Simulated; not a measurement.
# Ge4Cu4Na5, PBE: a self-consistent calculation at fixed positions

Program: an electronic-structure code (development build), plane waves with its own PAW datasets. The cell is a known structure type with other elements put in, at an estimated volume. It was generated, and needn't be a real material.

## Input

Lengths are in Å, energies in eV and positions fractional. Keys for the starting density, mixing and convergence are left out.

```yaml
crystal:
  lattice:
    - [0.0, 0.0, 3.832339]
    - [5.423648, -5.423648, 1.91617]
    - [5.423648, 5.423648, -1.91617]
  atoms:
    - { symbol: Ge, position: [0.2481, 0.1923, 0.6885] }
    - { symbol: Ge, position: [0.4404, 0.3115, 0.1923] }
    - { symbol: Ge, position: [0.7519, 0.8077, 0.3115] }
    - { symbol: Ge, position: [0.5596, 0.6885, 0.8077] }
    - { symbol: Cu, position: [0.39695, 0.68469, 0.47859] }
    - { symbol: Cu, position: [0.08164, 0.52141, 0.68469] }
    - { symbol: Cu, position: [0.60305, 0.31531, 0.52141] }
    - { symbol: Cu, position: [0.91836, 0.47859, 0.31531] }
    - { symbol: Na, position: [0.12863, 0.06713, 0.32439] }
    - { symbol: Na, position: [0.19576, 0.67561, 0.06713] }
    - { symbol: Na, position: [0.87137, 0.93287, 0.67561] }
    - { symbol: Na, position: [0.80424, 0.32439, 0.93287] }
    - { symbol: Na, position: [0.5, 0.0, 0.0] }
kpoints:
  mp_grid: { grid: [5, 3, 3], shift: [0.5, 0.0, 0.0] }
magnetization:
  spin_polarized: false
scf:
  occupations: { method: fermi_dirac }
  lower_state_search: "off"
hamiltonian:
  pseudopotentials: { kind: paw }
  xc: pbe
basis:
  ecutwfc: 420
```

## Result

- Free energy: -51111.1155 eV per cell, -3931.6243 eV per atom (its zero depends on the PAW datasets)
- Energy extrapolated to zero smearing: -51111.0153 eV per cell
- Valence electrons: 177
- k-points at the start of the run: 23
- Spin: not polarised

Electrons near each atom are the smooth valence density's integral over a sphere (radii in Å: Ge 1.40, Cu 1.40, Na 1.40). The spheres may overlap, only waves up to 11 Å⁻¹ are summed, and the values aren't ionic charges.

| Atom | Electrons |
|---|---|
| Ge 1 | 12.95 |
| Ge 2 | 12.95 |
| Ge 3 | 12.95 |
| Ge 4 | 12.95 |
| Cu 5 | 18.50 |
| Cu 6 | 18.50 |
| Cu 7 | 18.50 |
| Cu 8 | 18.50 |
| Na 9 | 8.50 |
| Na 10 | 8.50 |
| Na 11 | 8.50 |
| Na 12 | 8.50 |
| Na 13 | 8.49 |

Long-wave Fourier components of the smooth valence density, as its integral over the cell times exp(-iG·r), in electrons:

| h k l | d, Å | Re | Im |
|---|---|---|---|
| 0 0 1 | 7.670 | -34.8 | 0.00 |
| 0 1 0 | 7.670 | -34.8 | 0.00 |
| 0 1 1 | 5.424 | 15.6 | 0.00 |
| 0 1 -1 | 5.424 | 15.6 | 0.00 |
| 0 0 2 | 3.835 | -14.9 | 0.00 |
| 0 2 0 | 3.835 | -14.9 | 0.00 |
| 1 0 0 | 3.614 | -9.90 | 0.00 |
| 1 1 0 | 3.614 | -9.90 | 0.00 |
| 1 0 -1 | 3.614 | -9.90 | 0.00 |
| 1 1 -1 | 3.614 | -9.90 | 0.00 |
| 0 2 1 | 3.430 | 21.5 | 0.00 |
| 0 2 -1 | 3.430 | -12.2 | 0.00 |
| 0 1 2 | 3.430 | -12.2 | 0.00 |
| 0 1 -2 | 3.430 | 21.5 | 0.00 |

This state isn't known to be the ground state.
